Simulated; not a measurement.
# P2C2Ba, PBE: a self-consistent calculation at fixed positions

Program: an electronic-structure code (development build), plane waves with its own PAW datasets. The cell is a known structure type with other elements put in, at an estimated volume. It was generated, and needn't be a real material.

## Input

Lengths are in Å, energies in eV and positions fractional. Keys for the starting density, mixing and convergence are left out.

```yaml
crystal:
  lattice:
    - [0.0, 3.717201, 0.0]
    - [3.717201, 0.0, 0.0]
    - [1.858601, 1.858601, -5.921522]
  atoms:
    - { symbol: P, position: [0.3523, 0.3523, 0.2954] }
    - { symbol: P, position: [0.6477, 0.6477, 0.7046] }
    - { symbol: C, position: [0.75, 0.25, 0.5] }
    - { symbol: C, position: [0.25, 0.75, 0.5] }
    - { symbol: Ba, position: [0.0, 0.0, 0.0] }
kpoints:
  mp_grid: { grid: [5, 5, 3], shift: [0.5, 0.5, 0.5] }
magnetization:
  spin_polarized: false
scf:
  occupations: { method: fermi_dirac }
  lower_state_search: "off"
hamiltonian:
  pseudopotentials: { kind: paw }
  xc: pbe
basis:
  ecutwfc: 420
```

## Result

- Free energy: -7957.4041 eV per cell, -1591.4808 eV per atom (its zero depends on the PAW datasets)
- Energy extrapolated to zero smearing: -7957.3591 eV per cell
- Valence electrons: 28
- k-points at the start of the run: 24
- Spin: not polarised

Electrons near each atom are the smooth valence density's integral over a sphere (radii in Å: P 1.39, C 1.06, Ba 1.40). The spheres may overlap, only waves up to 11 Å⁻¹ are summed, and the values aren't ionic charges.

| Atom | Electrons |
|---|---|
| P 1 | 4.57 |
| P 2 | 4.57 |
| C 3 | 3.41 |
| C 4 | 3.41 |
| Ba 5 | 7.48 |

Long-wave Fourier components of the smooth valence density, as its integral over the cell times exp(-iG·r), in electrons:

| h k l | d, Å | Re | Im |
|---|---|---|---|
| 0 0 1 | 5.921 | -1.79 | 0.00 |
| 0 1 0 | 3.547 | 1.56 | 0.00 |
| 0 1 1 | 3.547 | 1.55 | 0.00 |
| 1 0 0 | 3.547 | 1.56 | 0.00 |
| 1 0 1 | 3.547 | 1.55 | 0.00 |
| 0 0 2 | 2.961 | 4.84 | 0.00 |
| 0 1 2 | 2.706 | 5.21 | 0.00 |
| 0 1 -1 | 2.706 | 5.21 | 0.00 |
| 1 0 2 | 2.706 | 5.21 | 0.00 |
| 1 0 -1 | 2.706 | 5.21 | 0.00 |
| 1 1 1 | 2.628 | 1.14 | 0.00 |
| 1 -1 0 | 2.628 | 1.15 | 0.00 |
| 1 1 0 | 2.402 | 4.93 | 0.00 |
| 1 1 2 | 2.402 | 4.93 | 0.00 |

This state isn't known to be the ground state.
